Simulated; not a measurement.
# CdRb2Se2O6, r2SCAN: a self-consistent calculation at fixed positions

Program: an electronic-structure code (development build), plane waves with its own PAW datasets. The cell matches entry 1560328 of the Crystallography Open Database, at 1.038 times its volume per atom.

## Input

Lengths are in Å, energies in eV and positions fractional. Keys for the starting density, mixing and convergence are left out.

```yaml
crystal:
  lattice:
    - [5.821306, 0.0, 0.0]
    - [-2.910653, 5.041403, 0.0]
    - [-2.910653, 1.680468, 6.637127]
  atoms:
    - { symbol: Cd, position: [0.0, 0.0, 0.0] }
    - { symbol: Rb, position: [0.8038, 0.1962, 0.4113] }
    - { symbol: Rb, position: [0.1962, 0.8038, 0.5887] }
    - { symbol: Se, position: [0.62695, 0.37305, 0.88075] }
    - { symbol: Se, position: [0.37305, 0.62695, 0.11925] }
    - { symbol: O, position: [0.74441, 0.25559, 0.77203] }
    - { symbol: O, position: [0.74441, 0.71679, 0.77203] }
    - { symbol: O, position: [0.28321, 0.25559, 0.77203] }
    - { symbol: O, position: [0.25559, 0.74441, 0.22797] }
    - { symbol: O, position: [0.71679, 0.74441, 0.22797] }
    - { symbol: O, position: [0.25559, 0.28321, 0.22797] }
kpoints:
  mp_grid: { grid: [4, 4, 3], shift: [0.0, 0.0, 0.0] }
magnetization:
  spin_polarized: false
scf:
  occupations: { method: fermi_dirac, width: 0.0334 }
  lower_state_search: "off"
hamiltonian:
  pseudopotentials: { kind: paw }
  xc: r2scan
basis:
  ecutwfc: 500
```

## Result

- Free energy: -29191.8100 eV per cell, -2653.8009 eV per atom (its zero depends on the PAW datasets)
- Energy extrapolated to zero smearing: -29191.8100 eV per cell
- Valence electrons: 106
- k-points at the start of the run: 17
- Spin: not polarised

Electrons near each atom are the smooth valence density's integral over a sphere (radii in Å: Cd 1.40, Rb 1.40, Se 1.40, O 0.95). The spheres may overlap, only waves up to 11 Å⁻¹ are summed, and the values aren't ionic charges.

| Atom | Electrons |
|---|---|
| Cd 1 | 18.54 |
| Rb 2 | 7.44 |
| Rb 3 | 7.44 |
| Se 4 | 16.77 |
| Se 5 | 16.77 |
| O 6 | 5.74 |
| O 7 | 5.74 |
| O 8 | 5.74 |
| O 9 | 5.74 |
| O 10 | 5.74 |
| O 11 | 5.74 |

Long-wave Fourier components of the smooth valence density, as its integral over the cell times exp(-iG·r), in electrons:

| h k l | d, Å | Re | Im |
|---|---|---|---|
| 0 0 1 | 6.637 | 31.3 | 0.00 |
| 0 1 0 | 4.887 | -0.52 | 0.00 |
| 1 0 0 | 4.887 | -0.52 | 0.00 |
| 1 -1 -1 | 4.887 | -0.54 | 0.00 |
| 0 1 1 | 4.498 | 16.6 | 0.00 |
| 1 0 -1 | 4.498 | 16.6 | 0.00 |
| 1 -1 0 | 4.498 | 16.6 | 0.00 |
| 0 1 -1 | 3.542 | -16.5 | 0.00 |
| 1 0 1 | 3.542 | -16.5 | 0.00 |
| 1 -1 -2 | 3.542 | -16.5 | 0.00 |
| 0 0 2 | 3.319 | -7.31 | 0.00 |
| 1 0 -2 | 3.125 | 41.7 | 0.00 |
| 0 1 2 | 3.125 | 41.7 | 0.00 |
| 1 -1 1 | 3.125 | 41.7 | 0.00 |

This state isn't known to be the ground state.
